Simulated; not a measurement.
# As2I6, r2SCAN: a self-consistent calculation at fixed positions

Program: an electronic-structure code (development build), plane waves with its own PAW datasets. The cell is strained, with displaced atoms. It was generated, and needn't be a real material.

## Input

Lengths are in Å, energies in eV and positions fractional. Keys for the starting density, mixing and convergence are left out.

```yaml
crystal:
  lattice:
    - [3.202159, -2.53793, -6.10602]
    - [-0.006647, 4.050821, -6.091805]
    - [5.226426, 6.584564, 0.020264]
  atoms:
    - { symbol: As, position: [0.18269, 0.615277, 0.59996] }
    - { symbol: As, position: [0.790029, 0.383777, 0.396437] }
    - { symbol: I, position: [0.442125, 0.800537, 0.279792] }
    - { symbol: I, position: [0.754746, 0.200596, 0.193323] }
    - { symbol: I, position: [0.057954, 0.495477, 0.257892] }
    - { symbol: I, position: [0.56008, 0.246585, 0.732621] }
    - { symbol: I, position: [0.225324, 0.813804, 0.780169] }
    - { symbol: I, position: [0.90681, 0.518011, 0.729883] }
kpoints:
  mp_grid: { grid: [3, 4, 3], shift: [0.0, 0.0, 0.5] }
magnetization:
  spin_polarized: false
scf:
  occupations: { method: cold, width: 0.0257 }
  lower_state_search: "off"
hamiltonian:
  pseudopotentials: { kind: paw }
  xc: r2scan
basis:
  ecutwfc: 500
```

## Result

- Free energy: -54898.5120 eV per cell, -6862.3140 eV per atom (its zero depends on the PAW datasets)
- Energy extrapolated to zero smearing: -54898.5120 eV per cell
- Valence electrons: 132
- k-points at the start of the run: 19
- Spin: not polarised

Electrons near each atom are the smooth valence density's integral over a sphere (radii in Å: As 1.40, I 1.40). The spheres may overlap, only waves up to 11 Å⁻¹ are summed, and the values aren't ionic charges.

| Atom | Electrons |
|---|---|
| As 1 | 13.90 |
| As 2 | 13.82 |
| I 3 | 15.09 |
| I 4 | 15.05 |
| I 5 | 15.07 |
| I 6 | 15.12 |
| I 7 | 15.06 |
| I 8 | 15.08 |

Long-wave Fourier components of the smooth valence density, as its integral over the cell times exp(-iG·r), in electrons:

| h k l | d, Å | Re | Im |
|---|---|---|---|
| 0 0 1 | 7.286 | -21.0 | 0.48 |
| 1 0 0 | 6.110 | 10.0 | 3.99 |
| 1 1 0 | 6.102 | 17.2 | -1.38 |
| 0 1 1 | 6.077 | 9.44 | -6.03 |
| 1 0 -1 | 5.494 | -23.1 | 0.19 |
| 0 1 0 | 5.489 | -32.9 | 0.03 |
| 1 1 1 | 5.484 | -21.9 | 6.13 |
| 1 0 1 | 4.148 | 12.7 | 2.54 |
| 1 1 -1 | 4.147 | 21.6 | -2.55 |
| 0 1 2 | 4.129 | 4.13 | 1.23 |
| 2 1 0 | 3.674 | -9.42 | 2.82 |
| 1 -1 -1 | 3.664 | -21.6 | -3.27 |
| 1 2 1 | 3.658 | -5.13 | 1.64 |
| 0 0 2 | 3.643 | -58.3 | -3.21 |

This state isn't known to be the ground state.
